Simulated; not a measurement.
# Er, PBE: a self-consistent calculation at fixed positions

Program: an electronic-structure code (development build), plane waves with its own PAW datasets. The cell is a known structure type with other elements put in, at an estimated volume. It was generated, and needn't be a real material.

## Input

Lengths are in Å, energies in eV and positions fractional. Keys for the starting density, mixing and convergence are left out.

```yaml
crystal:
  lattice:
    - [-2.209705, 2.209705, 2.209705]
    - [2.209705, -2.209705, 2.209705]
    - [2.209705, 2.209705, -2.209705]
  atoms:
    - { symbol: Er, position: [0.0, 0.0, 0.0] }
kpoints:
  mp_grid: { grid: [6, 6, 6], shift: [0.0, 0.0, 0.0] }
magnetization:
  spin_polarized: false
scf:
  occupations: { method: fermi_dirac }
  lower_state_search: "off"
hamiltonian:
  pseudopotentials: { kind: paw }
  xc: pbe
basis:
  ecutwfc: 420
```

## Result

- Free energy: -12086.0994 eV per cell, -12086.0994 eV per atom (its zero depends on the PAW datasets)
- Energy extrapolated to zero smearing: -12085.8109 eV per cell
- Valence electrons: 22
- k-points at the start of the run: 16
- Spin: not polarised

Electrons near each atom are the smooth valence density's integral over a sphere (radii in Å: Er 1.40). The spheres may overlap, only waves up to 11 Å⁻¹ are summed, and the values aren't ionic charges.

| Atom | Electrons |
|---|---|
| Er 1 | 19.90 |

Long-wave Fourier components of the smooth valence density, as its integral over the cell times exp(-iG·r), in electrons:

| h k l | d, Å | Re | Im |
|---|---|---|---|
| 0 0 1 | 3.125 | 14.9 | 0.00 |
| 0 1 0 | 3.125 | 14.9 | 0.00 |
| 0 1 -1 | 3.125 | 14.9 | 0.00 |
| 1 0 0 | 3.125 | 14.9 | 0.00 |
| 1 0 -1 | 3.125 | 14.9 | 0.00 |
| 1 -1 0 | 3.125 | 14.9 | 0.00 |
| 1 1 -1 | 2.210 | 11.6 | 0.00 |
| 1 -1 1 | 2.210 | 11.6 | 0.00 |
| 1 -1 -1 | 2.210 | 11.6 | 0.00 |
| 0 1 1 | 1.804 | 9.11 | 0.00 |
| 0 1 -2 | 1.804 | 9.11 | 0.00 |
| 0 2 -1 | 1.804 | 9.11 | 0.00 |
| 1 0 1 | 1.804 | 9.11 | 0.00 |
| 1 0 -2 | 1.804 | 9.11 | 0.00 |

This state isn't known to be the ground state.
